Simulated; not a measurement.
# Au5Cd, HSE06: a self-consistent calculation at fixed positions

Program: an electronic-structure code (development build), plane waves with its own PAW datasets. The cell is a known structure type with other elements put in, at an estimated volume. It was generated, and needn't be a real material.

## Input

Lengths are in Å, energies in eV and positions fractional. Keys for the starting density, mixing and convergence are left out.

```yaml
crystal:
  lattice:
    - [5.445735, 0.0, 0.0]
    - [-2.722867, 4.716147, 0.0]
    - [0.0, 0.0, 4.46812]
  atoms:
    - { symbol: Au, position: [0.3333, 0.6667, 0.0] }
    - { symbol: Au, position: [0.6666, 0.3333, 0.0] }
    - { symbol: Cd, position: [0.0, 0.0, 0.0] }
    - { symbol: Au, position: [0.5, 0.0, 0.5] }
    - { symbol: Au, position: [0.5, 0.5, 0.5] }
    - { symbol: Au, position: [0.0, 0.5, 0.5] }
kpoints:
  mp_grid: { grid: [2, 2, 2], shift: [0, 0, 0] }
magnetization:
  spin_polarized: false
scf:
  occupations: { method: fermi_dirac }
hamiltonian:
  pseudopotentials: { kind: paw }
  xc: hse06
basis:
  ecutwfc: 420
```

## Result

The hybrid ran on the mesh above. Its free energy and density were then corrected to a 4×4×4 mesh, by adding the change that a PBE run showed between the two meshes.

- Free energy: -74019.1969 eV per cell, -12336.5328 eV per atom (its zero depends on the PAW datasets)
- Valence electrons: 115
- k-points at the start of the run: 6
- Spin: not polarised

Electrons near each atom are the smooth valence density's integral over a sphere (radii in Å: Au 1.40, Cd 1.40). The spheres may overlap, only waves up to 11 Å⁻¹ are summed, and the values aren't ionic charges.

| Atom | Electrons |
|---|---|
| Au 1 | 17.98 |
| Au 2 | 17.98 |
| Cd 3 | 18.50 |
| Au 4 | 18.04 |
| Au 5 | 18.04 |
| Au 6 | 18.04 |

Long-wave Fourier components of the smooth valence density, as its integral over the cell times exp(-iG·r), in electrons:

| h k l | d, Å | Re | Im |
|---|---|---|---|
| 0 1 0 | 4.716 | -14.2 | 0.00 |
| 1 0 0 | 4.716 | -14.3 | 0.00 |
| 1 -1 0 | 4.716 | -14.3 | 0.00 |
| 0 0 1 | 4.468 | 1.31 | 0.00 |
| 0 1 1 | 3.244 | 14.1 | 0.00 |
| 0 1 -1 | 3.244 | 14.1 | 0.00 |
| 1 0 1 | 3.244 | 14.1 | 0.00 |
| 1 0 -1 | 3.244 | 14.1 | 0.00 |
| 1 -1 1 | 3.244 | 14.1 | 0.00 |
| 1 -1 -1 | 3.244 | 14.1 | 0.00 |
| 1 1 0 | 2.723 | 23.2 | 0.01 |
| 1 -2 0 | 2.723 | 23.2 | 0.01 |
| 2 -1 0 | 2.723 | 23.2 | 0.01 |
| 0 2 0 | 2.358 | 29.1 | 0.00 |

This state isn't known to be the ground state.
